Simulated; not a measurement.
# PbO5Li8, PBE: a self-consistent calculation at fixed positions

Program: an electronic-structure code (development build), plane waves with its own PAW datasets. The cell is a crystal's, with a point defect. It was generated, and needn't be a real material.

## Input

Lengths are in Å, energies in eV and positions fractional. Keys for the starting density, mixing and convergence are left out.

```yaml
crystal:
  lattice:
    - [5.526905, 0.004691, -0.006859]
    - [-2.75939, 4.774936, 0.005477]
    - [-0.009155, -3.18263, 5.197981]
  atoms:
    - { symbol: Pb, position: [0.996203, 0.994878, 0.995534] }
    - { symbol: O, position: [0.398587, 0.15, 0.249063] }
    - { symbol: O, position: [0.741306, 0.842614, 0.247907] }
    - { symbol: O, position: [0.595748, 0.851406, 0.750735] }
    - { symbol: O, position: [0.916818, 0.522411, 0.764674] }
    - { symbol: O, position: [0.245691, 0.128841, 0.746367] }
    - { symbol: Li, position: [0.360906, 0.705157, 0.058026] }
    - { symbol: Li, position: [0.64175, 0.293272, 0.928622] }
    - { symbol: Li, position: [0.525381, 0.616527, 0.368677] }
    - { symbol: Li, position: [0.775999, 0.272221, 0.364576] }
    - { symbol: Li, position: [0.09687, 0.875702, 0.353908] }
    - { symbol: Li, position: [0.515661, 0.396626, 0.633828] }
    - { symbol: Li, position: [0.23444, 0.732135, 0.631188] }
    - { symbol: Li, position: [0.901479, 0.136443, 0.64447] }
kpoints:
  mp_grid: { grid: [4, 5, 4], shift: [0.0, 0.0, 0.5] }
magnetization:
  spin_polarized: false
scf:
  occupations: { method: fermi_dirac }
  lower_state_search: "off"
hamiltonian:
  pseudopotentials: { kind: paw }
  xc: pbe
basis:
  ecutwfc: 420
```

## Result

- Free energy: -16389.3029 eV per cell, -1170.6645 eV per atom (its zero depends on the PAW datasets)
- Energy extrapolated to zero smearing: -16389.3026 eV per cell
- Valence electrons: 68
- k-points at the start of the run: 40
- Spin: not polarised

Electrons near each atom are the smooth valence density's integral over a sphere (radii in Å: Pb 1.40, O 0.95, Li 1.40). The spheres may overlap, only waves up to 11 Å⁻¹ are summed, and the values aren't ionic charges.

| Atom | Electrons |
|---|---|
| Pb 1 | 12.28 |
| O 2 | 5.69 |
| O 3 | 5.72 |
| O 4 | 5.70 |
| O 5 | 5.71 |
| O 6 | 5.71 |
| Li 7 | 3.05 |
| Li 8 | 3.30 |
| Li 9 | 4.12 |
| Li 10 | 3.53 |
| Li 11 | 3.51 |
| Li 12 | 3.80 |
| Li 13 | 3.94 |
| Li 14 | 3.81 |

Long-wave Fourier components of the smooth valence density, as its integral over the cell times exp(-iG·r), in electrons:

| h k l | d, Å | Re | Im |
|---|---|---|---|
| 0 0 1 | 5.199 | 6.46 | 6.00 |
| 1 0 0 | 4.575 | 2.75 | 3.39 |
| 1 -1 0 | 4.574 | 11.4 | -3.88 |
| 0 1 -1 | 4.567 | 7.36 | 4.94 |
| 1 0 -1 | 4.083 | 6.04 | -4.56 |
| 0 1 0 | 4.075 | 15.1 | 1.45 |
| 1 -1 1 | 4.071 | 6.48 | -4.87 |
| 1 -1 -1 | 3.026 | 5.77 | 4.36 |
| 1 0 1 | 3.021 | 7.55 | 4.35 |
| 0 1 -2 | 3.020 | -1.18 | -0.02 |
| 2 -1 0 | 2.763 | -6.69 | -3.39 |
| 1 1 -1 | 2.761 | -3.97 | 3.28 |
| 1 -2 1 | 2.757 | -5.47 | 3.50 |
| 1 0 -2 | 2.616 | 11.9 | -2.90 |

This state isn't known to be the ground state.
